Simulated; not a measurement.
# RbOs2Si2, PBE: a self-consistent calculation at fixed positions

Program: an electronic-structure code (development build), plane waves with its own PAW datasets. The cell is a known structure type with other elements put in, at an estimated volume. It was generated, and needn't be a real material.

## Input

Lengths are in Å, energies in eV and positions fractional. Keys for the starting density, mixing and convergence are left out.

```yaml
crystal:
  lattice:
    - [0.0, 4.469045, 0.0]
    - [4.469045, 0.0, 0.0]
    - [2.234522, 2.234522, -5.221342]
  atoms:
    - { symbol: Rb, position: [0.0, 0.0, 0.0] }
    - { symbol: Os, position: [0.75, 0.25, 0.5] }
    - { symbol: Os, position: [0.25, 0.75, 0.5] }
    - { symbol: Si, position: [0.375, 0.375, 0.25] }
    - { symbol: Si, position: [0.625, 0.625, 0.75] }
kpoints:
  mp_grid: { grid: [5, 5, 4], shift: [0.0, 0.0, 0.5] }
magnetization:
  spin_polarized: false
scf:
  occupations: { method: fermi_dirac }
  lower_state_search: "off"
hamiltonian:
  pseudopotentials: { kind: paw }
  xc: pbe
basis:
  ecutwfc: 420
```

## Result

- Free energy: -27306.4249 eV per cell, -5461.2850 eV per atom (its zero depends on the PAW datasets)
- Energy extrapolated to zero smearing: -27306.3594 eV per cell
- Valence electrons: 49
- k-points at the start of the run: 30
- Spin: not polarised

Electrons near each atom are the smooth valence density's integral over a sphere (radii in Å: Rb 1.40, Os 1.40, Si 1.40). The spheres may overlap, only waves up to 11 Å⁻¹ are summed, and the values aren't ionic charges.

| Atom | Electrons |
|---|---|
| Rb 1 | 7.56 |
| Os 2 | 14.63 |
| Os 3 | 14.63 |
| Si 4 | 3.42 |
| Si 5 | 3.42 |

Long-wave Fourier components of the smooth valence density, as its integral over the cell times exp(-iG·r), in electrons:

| h k l | d, Å | Re | Im |
|---|---|---|---|
| 0 0 1 | 5.221 | -19.6 | 0.00 |
| 0 1 0 | 4.109 | 2.92 | 0.00 |
| 0 1 1 | 4.109 | 2.92 | 0.00 |
| 1 0 0 | 4.109 | 2.92 | 0.00 |
| 1 0 1 | 4.109 | 2.92 | 0.00 |
| 1 1 1 | 3.160 | -12.2 | 0.00 |
| 1 -1 0 | 3.160 | -12.2 | 0.00 |
| 0 1 -1 | 2.746 | 4.84 | 0.00 |
| 1 0 2 | 2.746 | 4.84 | 0.00 |
| 1 0 -1 | 2.746 | 4.84 | 0.00 |
| 0 1 2 | 2.746 | 4.84 | 0.00 |
| 1 1 2 | 2.704 | 19.7 | 0.00 |
| 1 -1 1 | 2.704 | 19.7 | 0.00 |
| 1 -1 -1 | 2.704 | 19.7 | 0.00 |

This state isn't known to be the ground state.
